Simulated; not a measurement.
# Nd2Sn4, PBE: a self-consistent calculation at fixed positions

Program: an electronic-structure code (development build), plane waves with its own PAW datasets. The cell is a known structure type with other elements put in, at an estimated volume. It was generated, and needn't be a real material.

## Input

Lengths are in Å, energies in eV and positions fractional. Keys for the starting density, mixing and convergence are left out.

```yaml
crystal:
  lattice:
    - [4.48277596, 0.0, 0.0]
    - [2.24138748, -8.28363564, 0.0]
    - [0.0, 0.0, -4.40061749]
  atoms:
    - { symbol: Nd, position: [0.104, 0.792, 0.75], spin: 3.0 }
    - { symbol: Nd, position: [0.896, 0.208, 0.25], spin: -3.0 }
    - { symbol: Sn, position: [0.435, 0.13, 0.75] }
    - { symbol: Sn, position: [0.565, 0.87, 0.25] }
    - { symbol: Sn, position: [0.75, 0.5, 0.75] }
    - { symbol: Sn, position: [0.25, 0.5, 0.25] }
kpoints:
  mp_grid: { grid: [4, 2, 4], shift: [0.5, 0.0, 0.0] }
magnetization:
  spin_polarized: true
scf:
  occupations: { method: fermi_dirac }
hamiltonian:
  pseudopotentials: { kind: paw }
  xc: pbe
basis:
  ecutwfc: 420
```

## Result

- Free energy: -38762.1443 eV per cell, -6460.3574 eV per atom (its zero depends on the PAW datasets)
- Energy extrapolated to zero smearing: -38761.9551 eV per cell
- Valence electrons: 84
- k-points at the start of the run: 16 (the crystal's symmetry wasn't imposed)
- Spin: collinear
- Total spin moment of the cell: about 0.0 μB

Electrons near each atom are the smooth valence density's integral over a sphere (radii in Å: Nd 1.40, Sn 1.40). The spheres may overlap, only waves up to 11 Å⁻¹ are summed, and the values aren't ionic charges. The spin moments are the program's own, from other spheres that don't overlap.

| Atom | Electrons | Spin moment, μB |
|---|---|---|
| Nd 1 | 11.59 | 3.29 |
| Nd 2 | 11.59 | -3.29 |
| Sn 3 | 12.29 | 0.00 |
| Sn 4 | 12.29 | 0.00 |
| Sn 5 | 12.25 | 0.01 |
| Sn 6 | 12.25 | -0.01 |

Long-wave Fourier components of the smooth valence density, as the integral over the cell of the density times exp(-iG·r), in electrons:

| h k l | d, Å | Re | Im |
|---|---|---|---|
| 0 1 0 | 8.284 | -1.60 | 0.00 |
| 1 0 0 | 4.327 | -4.37 | 0.00 |
| 1 1 0 | 4.327 | -4.38 | 0.00 |
| 0 2 0 | 4.142 | 3.43 | 0.00 |
| 0 1 1 | 3.886 | -2.13 | 0.00 |
| 0 1 -1 | 3.886 | 2.13 | 0.00 |
| 1 -1 0 | 3.480 | -12.1 | 0.00 |
| 1 2 0 | 3.480 | -12.1 | 0.00 |
| 1 0 1 | 3.085 | -1.86 | 0.00 |
| 1 0 -1 | 3.085 | 1.86 | 0.00 |
| 1 1 1 | 3.085 | 1.85 | 0.00 |
| 1 1 -1 | 3.085 | -1.85 | 0.00 |
| 0 2 1 | 3.016 | 9.77 | 0.00 |
| 0 2 -1 | 3.016 | -9.77 | 0.00 |

This state isn't known to be the ground state. An open f shell has many self-consistent states, and a run often ends in a higher one.
